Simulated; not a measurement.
# Rh4Ge4Nb4, r2SCAN: a self-consistent calculation at fixed positions

Program: an electronic-structure code (development build), plane waves with its own PAW datasets. The cell is disordered. It was generated, and needn't be a real material.

## Input

Lengths are in Å, energies in eV and positions fractional. Keys for the starting density, mixing and convergence are left out.

```yaml
crystal:
  lattice:
    - [5.405343, -0.941035, -0.37612]
    - [-0.144393, 6.337809, -0.126011]
    - [0.101004, 1.033707, 5.31161]
  atoms:
    - { symbol: Rh, position: [0.073093, 0.647008, 0.238828] }
    - { symbol: Rh, position: [0.355577, 0.992588, 0.785796] }
    - { symbol: Rh, position: [0.09619, 0.189371, 0.97589] }
    - { symbol: Rh, position: [0.833853, 0.423861, 0.699922] }
    - { symbol: Ge, position: [0.773484, 0.047963, 0.702127] }
    - { symbol: Ge, position: [0.939183, 0.919107, 0.411983] }
    - { symbol: Ge, position: [0.963497, 0.766588, 0.816989] }
    - { symbol: Ge, position: [0.228945, 0.345449, 0.472494] }
    - { symbol: Nb, position: [0.800485, 0.27388, 0.276488] }
    - { symbol: Nb, position: [0.341423, 0.575809, 0.809961] }
    - { symbol: Nb, position: [0.380882, 0.987678, 0.307927] }
    - { symbol: Nb, position: [0.572247, 0.624069, 0.273066] }
kpoints:
  mp_grid: { grid: [4, 3, 4], shift: [0.0, 0.0, 0.0] }
magnetization:
  spin_polarized: false
scf:
  occupations: { method: fermi_dirac }
  lower_state_search: "off"
hamiltonian:
  pseudopotentials: { kind: paw }
  xc: r2scan
basis:
  ecutwfc: 500
```

## Result

- Free energy: -61121.5089 eV per cell, -5093.4591 eV per atom (its zero depends on the PAW datasets)
- Energy extrapolated to zero smearing: -61121.3621 eV per cell
- Valence electrons: 176
- k-points at the start of the run: 26
- Spin: not polarised

Electrons near each atom are the smooth valence density's integral over a sphere (radii in Å: Rh 1.40, Ge 1.40, Nb 1.40). The spheres may overlap, only waves up to 11 Å⁻¹ are summed, and the values aren't ionic charges.

| Atom | Electrons |
|---|---|
| Rh 1 | 16.86 |
| Rh 2 | 16.73 |
| Rh 3 | 16.80 |
| Rh 4 | 16.64 |
| Ge 5 | 14.09 |
| Ge 6 | 13.96 |
| Ge 7 | 13.98 |
| Ge 8 | 13.58 |
| Nb 9 | 11.89 |
| Nb 10 | 11.45 |
| Nb 11 | 11.69 |
| Nb 12 | 11.61 |

Long-wave Fourier components of the smooth valence density, as the integral over the cell of the density times exp(-iG·r), in electrons:

| h k l | d, Å | Re | Im |
|---|---|---|---|
| 0 1 0 | 6.144 | 7.17 | -1.00 |
| 1 0 0 | 5.390 | 30.7 | -7.68 |
| 0 0 1 | 5.326 | -10.0 | 9.40 |
| 1 -1 0 | 4.474 | -6.07 | -1.28 |
| 0 1 1 | 4.383 | 7.25 | 12.2 |
| 1 0 -1 | 3.888 | 7.03 | -11.6 |
| 0 1 -1 | 3.741 | -4.79 | -6.76 |
| 1 1 0 | 3.730 | -0.56 | -2.54 |
| 1 -1 -1 | 3.727 | -1.40 | 0.90 |
| 1 0 1 | 3.697 | -2.32 | -9.56 |
| 1 -1 1 | 3.188 | -1.22 | -6.42 |
| 1 1 1 | 3.148 | 1.55 | -15.8 |
| 0 2 0 | 3.072 | 10.8 | -3.59 |
| 1 1 -1 | 2.970 | -0.95 | -10.8 |

This state isn't known to be the ground state.
